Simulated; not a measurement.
# CdO, a composed functional: a self-consistent calculation at fixed positions

Program: an electronic-structure code (development build), plane waves with its own PAW datasets. The cell matches entry 1011096 of the Crystallography Open Database, at 0.992 times its volume per atom.

## Input

Lengths are in Å, energies in eV and positions fractional. Keys for the starting density, mixing and convergence are left out.

```yaml
crystal:
  lattice:
    - [0.0, 2.356068, 2.356068]
    - [2.356068, 0.0, 2.356068]
    - [2.356068, 2.356068, 0.0]
  atoms:
    - { symbol: Cd, position: [0.0, 0.0, 0.0] }
    - { symbol: O, position: [0.5, 0.5, 0.5] }
kpoints:
  mp_grid: { grid: [4, 4, 4], shift: [0, 0, 0] }
magnetization:
  spin_polarized: false
scf:
  occupations: { method: fermi_dirac }
hamiltonian:
  pseudopotentials: { kind: paw }
  xc:
    exchange: pbe
    correlation: pbe
    exx: { coeff: 0.23, omega: 0.118 }
basis:
  ecutwfc: 420
```

## Result

The hybrid ran on the mesh above. Its free energy and density were then corrected to a 7×7×7 mesh, by adding the change that a PBE run showed between the two meshes.

- Free energy: -8824.6181 eV per cell, -4412.3091 eV per atom (its zero depends on the PAW datasets)
- Valence electrons: 26
- k-points at the start of the run: 8
- Spin: not polarised

Electrons near each atom are the smooth valence density's integral over a sphere (radii in Å: Cd 1.40, O 0.95). The spheres may overlap, only waves up to 11 Å⁻¹ are summed, and the values aren't ionic charges.

| Atom | Electrons |
|---|---|
| Cd 1 | 18.68 |
| O 2 | 5.63 |

Long-wave Fourier components of the smooth valence density, as its integral over the cell times exp(-iG·r), in electrons:

| h k l | d, Å | Re | Im |
|---|---|---|---|
| 0 0 1 | 2.721 | 8.36 | 0.00 |
| 0 1 0 | 2.721 | 8.36 | 0.00 |
| 1 0 0 | 2.721 | 8.36 | 0.00 |
| 1 1 1 | 2.721 | 8.36 | 0.00 |
| 0 1 1 | 2.356 | 14.9 | 0.00 |
| 1 0 1 | 2.356 | 14.9 | 0.00 |
| 1 1 0 | 2.356 | 14.9 | 0.00 |
| 0 1 -1 | 1.666 | 9.37 | 0.00 |
| 1 0 -1 | 1.666 | 9.37 | 0.00 |
| 1 1 2 | 1.666 | 9.37 | 0.00 |
| 1 2 1 | 1.666 | 9.37 | 0.00 |
| 1 -1 0 | 1.666 | 9.37 | 0.00 |
| 2 1 1 | 1.666 | 9.37 | 0.00 |
| 0 1 2 | 1.421 | 3.77 | 0.00 |

This state isn't known to be the ground state.
